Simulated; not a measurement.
# Zr2Pb2Cd2Te6, PBE: a self-consistent calculation at fixed positions

Program: an electronic-structure code (development build), plane waves with its own PAW datasets. The cell is a known structure type with other elements put in, then strained and with its atoms displaced. It was generated, and needn't be a real material.

## Input

Lengths are in Å, energies in eV and positions fractional. Keys for the starting density, mixing and convergence are left out.

```yaml
crystal:
  lattice:
    - [4.382968, 0.005439, 0.005037]
    - [2.181556, -8.0045, -0.00813]
    - [-0.013181, -0.015268, -11.484139]
  atoms:
    - { symbol: Zr, position: [0.280731, 0.486329, 0.746912] }
    - { symbol: Zr, position: [0.752764, 0.494889, 0.251526] }
    - { symbol: Pb, position: [0.994464, 0.996109, 0.502718] }
    - { symbol: Pb, position: [0.034614, 0.99126, 0.999641] }
    - { symbol: Cd, position: [0.474246, 0.107992, 0.266828] }
    - { symbol: Cd, position: [0.528984, 0.909316, 0.758041] }
    - { symbol: Te, position: [0.070013, 0.884436, 0.243729] }
    - { symbol: Te, position: [0.929217, 0.136441, 0.743395] }
    - { symbol: Te, position: [0.400075, 0.252393, 0.445664] }
    - { symbol: Te, position: [0.650346, 0.72805, 0.950552] }
    - { symbol: Te, position: [0.647141, 0.7369, 0.55497] }
    - { symbol: Te, position: [0.395602, 0.241607, 0.063481] }
kpoints:
  mp_grid: { grid: [4, 3, 2], shift: [0.0, 0.0, 0.5] }
magnetization:
  spin_polarized: false
scf:
  occupations: { method: fermi_dirac, width: 0.014 }
  lower_state_search: "off"
hamiltonian:
  pseudopotentials: { kind: paw }
  xc: pbe
basis:
  ecutwfc: 420
```

## Result

- Free energy: -90564.9801 eV per cell, -7547.0817 eV per atom (its zero depends on the PAW datasets)
- Energy extrapolated to zero smearing: -90564.9714 eV per cell
- Valence electrons: 188
- k-points at the start of the run: 12
- Spin: not polarised

Electrons near each atom are the smooth valence density's integral over a sphere (radii in Å: Zr 1.40, Pb 1.40, Cd 1.40, Te 1.40). The spheres may overlap, only waves up to 11 Å⁻¹ are summed, and the values aren't ionic charges.

| Atom | Electrons |
|---|---|
| Zr 1 | 9.63 |
| Zr 2 | 9.63 |
| Pb 3 | 12.02 |
| Pb 4 | 12.02 |
| Cd 5 | 19.12 |
| Cd 6 | 18.86 |
| Te 7 | 14.16 |
| Te 8 | 14.14 |
| Te 9 | 14.26 |
| Te 10 | 14.11 |
| Te 11 | 14.10 |
| Te 12 | 14.16 |

Long-wave Fourier components of the smooth valence density, as its integral over the cell times exp(-iG·r), in electrons:

| h k l | d, Å | Re | Im |
|---|---|---|---|
| 0 0 1 | 11.484 | -1.56 | -0.89 |
| 0 1 0 | 8.007 | 52.2 | -3.40 |
| 0 1 1 | 6.576 | -20.1 | 2.20 |
| 0 1 -1 | 6.560 | 19.5 | 4.31 |
| 0 0 2 | 5.742 | -16.2 | 0.87 |
| 0 1 2 | 4.672 | -7.64 | 7.13 |
| 0 1 -2 | 4.660 | -9.27 | 3.84 |
| 1 0 0 | 4.230 | -25.3 | 3.62 |
| 1 1 0 | 4.225 | -18.0 | 2.03 |
| 0 2 0 | 4.004 | -2.11 | -3.63 |
| 1 0 -1 | 3.973 | 12.5 | -2.97 |
| 1 1 -1 | 3.967 | -18.0 | -3.21 |
| 1 0 1 | 3.966 | -10.2 | -1.32 |
| 1 1 1 | 3.963 | 18.2 | -5.04 |

This state isn't known to be the ground state.
